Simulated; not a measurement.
# CsNbO3, PBE0: a self-consistent calculation at fixed positions

Program: an electronic-structure code (development build), plane waves with its own PAW datasets. The cell is a known structure type with other elements put in, at an estimated volume. It was generated, and needn't be a real material.

## Input

Lengths are in Å, energies in eV and positions fractional. Keys for the starting density, mixing and convergence are left out.

```yaml
crystal:
  lattice:
    - [4.051029, 0.0, 0.0]
    - [0.0, 4.051029, 0.0]
    - [0.0, 0.0, 4.360721]
  atoms:
    - { symbol: Cs, position: [0.0, 0.0, 0.0], spin: 0.0 }
    - { symbol: Nb, position: [0.5, 0.5, 0.5251], spin: 1.0 }
    - { symbol: O, position: [0.5, 0.5, 0.9509], spin: 0.0 }
    - { symbol: O, position: [0.5, 0.0, 0.4742], spin: 0.0 }
    - { symbol: O, position: [0.0, 0.5, 0.4742], spin: 0.0 }
kpoints:
  mp_grid: { grid: [3, 3, 3], shift: [0, 0, 0] }
magnetization:
  spin_polarized: true
scf:
  occupations: { method: fermi_dirac }
hamiltonian:
  pseudopotentials: { kind: paw }
  xc: pbe0
basis:
  ecutwfc: 420
```

## Result

The hybrid ran on the mesh above. Its free energy and density were then corrected to a 5×5×4 mesh, by adding the change that a PBE run showed between the two meshes.

- Free energy: -11934.5709 eV per cell, -2386.9142 eV per atom (its zero depends on the PAW datasets)
- Valence electrons: 40
- k-points at the start of the run: 6
- Spin: collinear, with every site's spin moment under 0.01 μB

Electrons near each atom are the smooth valence density's integral over a sphere (radii in Å: Cs 1.40, Nb 1.40, O 0.95). The spheres may overlap, only waves up to 11 Å⁻¹ are summed, and the values aren't ionic charges.

| Atom | Electrons |
|---|---|
| Cs 1 | 6.83 |
| Nb 2 | 11.68 |
| O 3 | 5.74 |
| O 4 | 5.75 |
| O 5 | 5.75 |

Long-wave Fourier components of the smooth valence density, as the integral over the cell of the density times exp(-iG·r), in electrons:

| h k l | d, Å | Re | Im |
|---|---|---|---|
| 0 0 1 | 4.361 | -9.02 | 1.37 |
| 0 1 0 | 4.051 | -8.80 | 0.00 |
| 1 0 0 | 4.051 | -8.80 | 0.00 |
| 0 1 1 | 2.968 | 5.03 | -2.45 |
| 0 1 -1 | 2.968 | 5.03 | 2.45 |
| 1 0 1 | 2.968 | 5.03 | -2.45 |
| 1 0 -1 | 2.968 | 5.03 | 2.45 |
| 1 1 0 | 2.865 | 4.49 | 0.00 |
| 1 -1 0 | 2.865 | 4.49 | 0.00 |
| 1 1 1 | 2.394 | 7.72 | 3.21 |
| 1 1 -1 | 2.394 | 7.72 | -3.21 |
| 1 -1 1 | 2.394 | 7.72 | 3.21 |
| 1 -1 -1 | 2.394 | 7.72 | -3.21 |
| 0 0 2 | 2.180 | 14.4 | 2.86 |

This state isn't known to be the ground state.
